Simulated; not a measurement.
# Cl8Cu2Rb4, PBE: a self-consistent calculation at fixed positions

Program: an electronic-structure code (development build), plane waves with its own PAW datasets. The cell matches entry 1528214 of the Crystallography Open Database, at 1.024 times its volume per atom.

## Input

Lengths are in Å, energies in eV and positions fractional. Keys for the starting density, mixing and convergence are left out.

```yaml
crystal:
  lattice:
    - [0.0, 7.25334, 0.0]
    - [7.827802, -3.62667, 0.0]
    - [0.0, 0.0, -7.243262]
  atoms:
    - { symbol: Cl, position: [0.1496, 0.2992, 0.0] }
    - { symbol: Cl, position: [0.3504, 0.7008, 0.5] }
    - { symbol: Cl, position: [0.8504, 0.7008, 0.0] }
    - { symbol: Cl, position: [0.6496, 0.2992, 0.5] }
    - { symbol: Cl, position: [0.234, 1.0, 0.768] }
    - { symbol: Cl, position: [0.266, 1.0, 0.268] }
    - { symbol: Cl, position: [0.766, 1.0, 0.232] }
    - { symbol: Cl, position: [0.734, 1.0, 0.732] }
    - { symbol: Cu, position: [0.0, 0.0, 0.0] }
    - { symbol: Cu, position: [0.5, 1.0, 0.5] }
    - { symbol: Rb, position: [0.3584, 0.7168, 0.0] }
    - { symbol: Rb, position: [0.1416, 0.2832, 0.5] }
    - { symbol: Rb, position: [0.6416, 0.2832, 0.0] }
    - { symbol: Rb, position: [0.8584, 0.7168, 0.5] }
kpoints:
  mp_grid: { grid: [3, 3, 3], shift: [0.0, 0.0, 0.5] }
magnetization:
  spin_polarized: false
scf:
  occupations: { method: fermi_dirac }
  lower_state_search: "off"
hamiltonian:
  pseudopotentials: { kind: paw }
  xc: pbe
basis:
  ecutwfc: 420
```

## Result

- Free energy: -34974.6500 eV per cell, -2498.1893 eV per atom (its zero depends on the PAW datasets)
- Energy extrapolated to zero smearing: -34974.5385 eV per cell
- Valence electrons: 130
- k-points at the start of the run: 8
- Spin: not polarised

Electrons near each atom are the smooth valence density's integral over a sphere (radii in Å: Cl 1.28, Cu 1.40, Rb 1.40). The spheres may overlap, only waves up to 11 Å⁻¹ are summed, and the values aren't ionic charges.

| Atom | Electrons |
|---|---|
| Cl 1 | 6.21 |
| Cl 2 | 6.21 |
| Cl 3 | 6.21 |
| Cl 4 | 6.21 |
| Cl 5 | 6.21 |
| Cl 6 | 6.21 |
| Cl 7 | 6.21 |
| Cl 8 | 6.21 |
| Cu 9 | 18.34 |
| Cu 10 | 18.34 |
| Rb 11 | 7.46 |
| Rb 12 | 7.46 |
| Rb 13 | 7.46 |
| Rb 14 | 7.46 |

Long-wave Fourier components of the smooth valence density, as its integral over the cell times exp(-iG·r), in electrons:

| h k l | d, Å | Re | Im |
|---|---|---|---|
| 0 1 0 | 7.828 | 47.6 | 0.00 |
| 1 0 1 | 4.871 | 30.7 | 0.00 |
| 1 0 -1 | 4.871 | 30.7 | 0.00 |
| 1 -1 1 | 4.871 | 30.7 | 0.00 |
| 1 -1 -1 | 4.871 | 30.7 | 0.00 |
| 0 2 0 | 3.914 | 14.9 | 0.00 |
| 1 1 1 | 3.657 | 32.7 | 0.00 |
| 1 1 -1 | 3.657 | 32.7 | 0.00 |
| 1 -2 1 | 3.657 | 32.7 | 0.00 |
| 1 -2 -1 | 3.657 | 32.7 | 0.00 |
| 2 -1 0 | 3.627 | 51.9 | 0.00 |
| 0 0 2 | 3.622 | 52.0 | 0.00 |
| 2 0 0 | 3.291 | 5.59 | 0.00 |
| 2 -2 0 | 3.291 | 5.59 | 0.00 |

This state isn't known to be the ground state.
